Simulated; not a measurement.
# AsO6C3H3, r2SCAN: a self-consistent calculation at fixed positions

Program: an electronic-structure code (development build), plane waves with its own PAW datasets. The cell is a known structure type with other elements put in, at an estimated volume, with no exact symmetry. It was generated, and needn't be a real material.

## Input

Lengths are in Å, energies in eV and positions fractional. Keys for the starting density, mixing and convergence are left out.

```yaml
crystal:
  lattice:
    - [5.16543162, 2.96550371, 1.43244233]
    - [-5.2460591, 3.17446889, 1.27600381]
    - [0.14065475, -6.11489568, 1.29765039]
  atoms:
    - { symbol: As, position: [0.497082, 0.503004, 0.486351] }
    - { symbol: O, position: [0.352944, 0.362869, 0.774637] }
    - { symbol: O, position: [0.779886, 0.378092, 0.376451] }
    - { symbol: O, position: [0.341536, 0.761008, 0.364773] }
    - { symbol: O, position: [0.07842, 0.079861, 0.794414] }
    - { symbol: O, position: [0.78916, 0.06592, 0.079491] }
    - { symbol: O, position: [0.085989, 0.82529, 0.075801] }
    - { symbol: C, position: [0.102537, 0.091826, 0.647433] }
    - { symbol: C, position: [0.628974, 0.074695, 0.084052] }
    - { symbol: C, position: [0.141367, 0.654663, 0.125257] }
    - { symbol: H, position: [0.860729, 0.861895, 0.360052] }
    - { symbol: H, position: [0.349315, 0.888235, 0.890464] }
    - { symbol: H, position: [0.85031, 0.340133, 0.831622] }
kpoints:
  mp_grid: { grid: [5, 5, 5], shift: [0.0, 0.5, 0.5] }
magnetization:
  spin_polarized: false
scf:
  occupations: { method: gaussian, width: 0.2079 }
  lower_state_search: "off"
hamiltonian:
  pseudopotentials: { kind: paw }
  xc: r2scan
basis:
  ecutwfc: 500
```

## Result

- Free energy: -9063.1594 eV per cell, -697.1661 eV per atom (its zero depends on the PAW datasets)
- Energy extrapolated to zero smearing: -9063.1594 eV per cell
- Valence electrons: 66
- k-points at the start of the run: 63
- Spin: not polarised

Electrons near each atom are the smooth valence density's integral over a sphere (radii in Å: As 1.40, O 0.95, C 1.06, H 0.66). The spheres may overlap, only waves up to 11 Å⁻¹ are summed, and the values aren't ionic charges.

| Atom | Electrons |
|---|---|
| As 1 | 13.08 |
| O 2 | 6.05 |
| O 3 | 5.88 |
| O 4 | 6.35 |
| O 5 | 6.42 |
| O 6 | 6.41 |
| O 7 | 5.76 |
| C 8 | 7.17 |
| C 9 | 6.76 |
| C 10 | 6.21 |
| H 11 | 0.93 |
| H 12 | 0.94 |
| H 13 | 0.76 |

Long-wave Fourier components of the smooth valence density, as its integral over the cell times exp(-iG·r), in electrons:

| h k l | d, Å | Re | Im |
|---|---|---|---|
| 0 1 -1 | 5.369 | 9.49 | -1.32 |
| 1 -1 0 | 5.201 | 9.23 | 0.57 |
| 1 0 -1 | 5.184 | 7.62 | -1.60 |
| 1 0 0 | 3.697 | -3.43 | -4.60 |
| 0 0 1 | 3.653 | -3.87 | -3.48 |
| 0 1 0 | 3.646 | -2.74 | -2.05 |
| 1 -2 1 | 3.070 | -4.45 | 3.28 |
| 1 1 -2 | 3.060 | -3.34 | 1.43 |
| 1 -1 1 | 3.052 | -9.59 | 17.1 |
| 1 1 -1 | 3.037 | -10.9 | 18.5 |
| 2 -1 -1 | 2.966 | -5.75 | -4.31 |
| 1 -1 -1 | 2.930 | -9.10 | -15.6 |
| 0 2 -2 | 2.684 | 19.1 | 1.49 |
| 0 1 -2 | 2.635 | -7.37 | 14.5 |

This state isn't known to be the ground state.
